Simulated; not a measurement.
# Nb6Si12, r2SCAN: a self-consistent calculation at fixed positions

Program: an electronic-structure code (development build), plane waves with its own PAW datasets. The cell is strained, with displaced atoms. It was generated, and needn't be a real material.

## Input

Lengths are in Å, energies in eV and positions fractional. Keys for the starting density, mixing and convergence are left out.

```yaml
crystal:
  lattice:
    - [7.306803, 4.085769, -0.055067]
    - [-2.542632, 4.271152, 0.055571]
    - [-0.075672, 0.044087, 6.695989]
  atoms:
    - { symbol: Nb, position: [0.265814, 0.768113, 0.495714] }
    - { symbol: Nb, position: [0.761339, 0.26104, 0.493972] }
    - { symbol: Nb, position: [0.270613, 0.212498, 0.851984] }
    - { symbol: Nb, position: [0.769384, 0.737303, 0.844837] }
    - { symbol: Nb, position: [0.983047, 0.455301, 0.171672] }
    - { symbol: Nb, position: [0.511783, 0.967178, 0.182411] }
    - { symbol: Si, position: [0.07239, 0.235633, 0.510482] }
    - { symbol: Si, position: [0.575877, 0.723621, 0.494007] }
    - { symbol: Si, position: [0.439945, 0.751648, 0.834113] }
    - { symbol: Si, position: [0.924374, 0.247411, 0.815311] }
    - { symbol: Si, position: [0.302775, 0.492758, 0.18742] }
    - { symbol: Si, position: [0.869264, 0.0238, 0.166431] }
    - { symbol: Si, position: [0.451984, 0.294828, 0.520864] }
    - { symbol: Si, position: [0.939047, 0.799035, 0.457772] }
    - { symbol: Si, position: [0.069959, 0.760164, 0.811497] }
    - { symbol: Si, position: [0.565898, 0.260858, 0.820394] }
    - { symbol: Si, position: [0.184541, 0.992699, 0.190741] }
    - { symbol: Si, position: [0.664295, 0.453777, 0.156452] }
kpoints:
  mp_grid: { grid: [2, 4, 3], shift: [0.5, 0.5, 0.0] }
magnetization:
  spin_polarized: false
scf:
  occupations: { method: fermi_dirac, width: 0.1347 }
  lower_state_search: "off"
hamiltonian:
  pseudopotentials: { kind: paw }
  xc: r2scan
basis:
  ecutwfc: 500
```

## Result

- Free energy: -35055.1788 eV per cell, -1947.5099 eV per atom (its zero depends on the PAW datasets)
- Energy extrapolated to zero smearing: -35054.9871 eV per cell
- Valence electrons: 126
- k-points at the start of the run: 12
- Spin: not polarised

Electrons near each atom are the smooth valence density's integral over a sphere (radii in Å: Nb 1.40, Si 1.40). The spheres may overlap, only waves up to 11 Å⁻¹ are summed, and the values aren't ionic charges.

| Atom | Electrons |
|---|---|
| Nb 1 | 11.59 |
| Nb 2 | 11.55 |
| Nb 3 | 11.45 |
| Nb 4 | 11.40 |
| Nb 5 | 11.66 |
| Nb 6 | 11.43 |
| Si 7 | 3.62 |
| Si 8 | 3.70 |
| Si 9 | 3.48 |
| Si 10 | 3.62 |
| Si 11 | 3.46 |
| Si 12 | 3.84 |
| Si 13 | 3.73 |
| Si 14 | 3.64 |
| Si 15 | 3.41 |
| Si 16 | 3.71 |
| Si 17 | 3.66 |
| Si 18 | 3.55 |

Long-wave Fourier components of the smooth valence density, as its integral over the cell times exp(-iG·r), in electrons:

| h k l | d, Å | Re | Im |
|---|---|---|---|
| 1 0 0 | 8.368 | 0.13 | 1.84 |
| 0 0 1 | 6.694 | -0.86 | -2.75 |
| 1 0 -1 | 5.260 | -0.12 | 1.65 |
| 1 0 1 | 5.196 | 1.54 | -0.35 |
| 0 1 0 | 4.968 | 2.21 | -1.68 |
| 1 -1 0 | 4.323 | -13.9 | -1.43 |
| 1 1 0 | 4.222 | -10.9 | -8.47 |
| 2 0 0 | 4.184 | -10.7 | 7.59 |
| 0 1 1 | 4.033 | -0.69 | -0.51 |
| 0 1 -1 | 3.948 | 0.72 | -1.27 |
| 1 -1 -1 | 3.675 | 7.88 | -24.3 |
| 1 1 1 | 3.592 | -31.2 | 0.01 |
| 1 -1 1 | 3.590 | 21.5 | 21.6 |
| 2 0 -1 | 3.568 | 12.4 | 20.4 |

This state isn't known to be the ground state.
